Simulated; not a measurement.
# C8Ca4, PBE: a self-consistent calculation at fixed positions

Program: an electronic-structure code (development build), plane waves with its own PAW datasets. The cell is strained, with displaced atoms. It was generated, and needn't be a real material.

## Input

Lengths are in Å, energies in eV and positions fractional. Keys for the starting density, mixing and convergence are left out.

```yaml
crystal:
  lattice:
    - [4.25758902, 6.04642691, 0.02691358]
    - [4.06978131, -5.92739821, -0.01884802]
    - [0.16950444, 0.22325154, -3.89244081]
  atoms:
    - { symbol: C, position: [0.30958298, 0.06088101, 0.8064337] }
    - { symbol: C, position: [0.69081776, 0.94004819, 0.18684611] }
    - { symbol: Ca, position: [0.51289293, 0.23054168, 0.28251285] }
    - { symbol: Ca, position: [0.49405839, 0.76998622, 0.7032626] }
    - { symbol: Ca, position: [0.98654989, 0.76488224, 0.2177632] }
    - { symbol: Ca, position: [0.01403859, 0.23371688, 0.78007629] }
    - { symbol: C, position: [0.19252083, 0.93950191, 0.67755355] }
    - { symbol: C, position: [0.80726502, 0.0666495, 0.32984466] }
    - { symbol: C, position: [0.75611647, 0.42937679, 0.68232323] }
    - { symbol: C, position: [0.24739487, 0.57725373, 0.31966625] }
    - { symbol: C, position: [0.75173181, 0.56623431, 0.79874038] }
    - { symbol: C, position: [0.25018863, 0.42535291, 0.20516872] }
kpoints:
  mp_grid: { grid: [3, 3, 5], shift: [0.0, 0.0, 0.5] }
magnetization:
  spin_polarized: false
scf:
  occupations: { method: fermi_dirac, width: 0.011 }
  lower_state_search: "off"
hamiltonian:
  pseudopotentials: { kind: paw }
  xc: pbe
basis:
  ecutwfc: 420
```

## Result

- Free energy: -9270.4341 eV per cell, -772.5362 eV per atom (its zero depends on the PAW datasets)
- Energy extrapolated to zero smearing: -9270.4341 eV per cell
- Valence electrons: 72
- k-points at the start of the run: 23
- Spin: not polarised

Electrons near each atom are the smooth valence density's integral over a sphere (radii in Å: C 1.06, Ca 1.40). The spheres may overlap, only waves up to 11 Å⁻¹ are summed, and the values aren't ionic charges.

| Atom | Electrons |
|---|---|
| C 1 | 4.60 |
| C 2 | 4.48 |
| Ca 3 | 8.44 |
| Ca 4 | 8.45 |
| Ca 5 | 8.43 |
| Ca 6 | 8.44 |
| C 7 | 4.60 |
| C 8 | 4.48 |
| C 9 | 4.70 |
| C 10 | 4.43 |
| C 11 | 4.69 |
| C 12 | 4.42 |

Long-wave Fourier components of the smooth valence density, as its integral over the cell times exp(-iG·r), in electrons:

| h k l | d, Å | Re | Im |
|---|---|---|---|
| 1 0 0 | 6.918 | 0.12 | 0.35 |
| 0 1 0 | 6.740 | 4.14 | -0.19 |
| 1 -1 0 | 5.977 | -0.57 | -0.13 |
| 1 1 0 | 4.159 | -0.79 | -0.24 |
| 0 0 1 | 3.893 | -2.06 | 0.05 |
| 2 -1 0 | 3.633 | 5.95 | -0.49 |
| 1 -2 0 | 3.555 | -0.10 | 0.23 |
| 1 0 1 | 3.492 | 4.28 | 0.30 |
| 2 0 0 | 3.459 | 5.37 | -0.39 |
| 0 1 1 | 3.377 | 0.18 | -0.31 |
| 0 2 0 | 3.370 | -10.1 | -0.19 |
| 0 1 -1 | 3.365 | -0.16 | -0.43 |
| 1 -1 1 | 3.344 | -1.47 | -0.40 |
| 1 0 -1 | 3.302 | 2.73 | -0.17 |

This state isn't known to be the ground state.
